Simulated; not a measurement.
# Cs2Au2Br6, PBE: a self-consistent calculation at fixed positions

Program: an electronic-structure code (development build), plane waves with its own PAW datasets. The cell is a known structure type with other elements put in, then strained and with its atoms displaced. It was generated, and needn't be a real material.

## Input

Lengths are in Å, energies in eV and positions fractional. Keys for the starting density, mixing and convergence are left out.

```yaml
crystal:
  lattice:
    - [-0.079144, 5.363121, 5.392586]
    - [5.289871, -0.02435, 5.337792]
    - [5.35296, 5.371416, -0.08744]
  atoms:
    - { symbol: Cs, position: [0.254073, 0.244569, 0.245522] }
    - { symbol: Cs, position: [0.764825, 0.748341, 0.740739] }
    - { symbol: Au, position: [0.501774, 0.502181, 0.49982] }
    - { symbol: Au, position: [0.995714, 0.002375, 0.00259] }
    - { symbol: Br, position: [0.768058, 0.24666, 0.229246] }
    - { symbol: Br, position: [0.251546, 0.742704, 0.246182] }
    - { symbol: Br, position: [0.242291, 0.771257, 0.754327] }
    - { symbol: Br, position: [0.762613, 0.228948, 0.760225] }
    - { symbol: Br, position: [0.242308, 0.241017, 0.762244] }
    - { symbol: Br, position: [0.763298, 0.770893, 0.240817] }
kpoints:
  mp_grid: { grid: [3, 3, 3], shift: [0.5, 0.0, 0.0] }
magnetization:
  spin_polarized: false
scf:
  occupations: { method: gaussian, width: 0.0402 }
  lower_state_search: "off"
hamiltonian:
  pseudopotentials: { kind: paw }
  xc: pbe
basis:
  ecutwfc: 420
```

## Result

- Free energy: -54347.2778 eV per cell, -5434.7278 eV per atom (its zero depends on the PAW datasets)
- Energy extrapolated to zero smearing: -54347.2766 eV per cell
- Valence electrons: 98
- k-points at the start of the run: 14
- Spin: not polarised

Electrons near each atom are the smooth valence density's integral over a sphere (radii in Å: Cs 1.40, Au 1.40, Br 1.40). The spheres may overlap, only waves up to 11 Å⁻¹ are summed, and the values aren't ionic charges.

| Atom | Electrons |
|---|---|
| Cs 1 | 6.69 |
| Cs 2 | 6.69 |
| Au 3 | 17.62 |
| Au 4 | 17.88 |
| Br 5 | 6.10 |
| Br 6 | 6.07 |
| Br 7 | 6.09 |
| Br 8 | 6.10 |
| Br 9 | 6.07 |
| Br 10 | 6.11 |

Long-wave Fourier components of the smooth valence density, as its integral over the cell times exp(-iG·r), in electrons:

| h k l | d, Å | Re | Im |
|---|---|---|---|
| 0 0 1 | 6.276 | 1.93 | -0.26 |
| 1 0 0 | 6.264 | 2.48 | 0.53 |
| 0 1 0 | 6.179 | 2.54 | -0.06 |
| 1 1 1 | 6.142 | 1.85 | 0.22 |
| 1 1 0 | 5.407 | 30.7 | 0.36 |
| 1 0 1 | 5.379 | 30.5 | 0.81 |
| 0 1 1 | 5.360 | 30.6 | -1.22 |
| 1 0 -1 | 3.858 | 28.6 | 0.07 |
| 0 1 -1 | 3.825 | 28.4 | -1.91 |
| 1 -1 0 | 3.803 | 28.3 | 0.94 |
| 2 1 1 | 3.802 | 28.2 | -0.38 |
| 1 1 2 | 3.791 | 28.2 | -0.91 |
| 1 2 1 | 3.757 | 28.2 | 1.91 |
| 1 1 -1 | 3.285 | -0.25 | 0.66 |

This state isn't known to be the ground state.
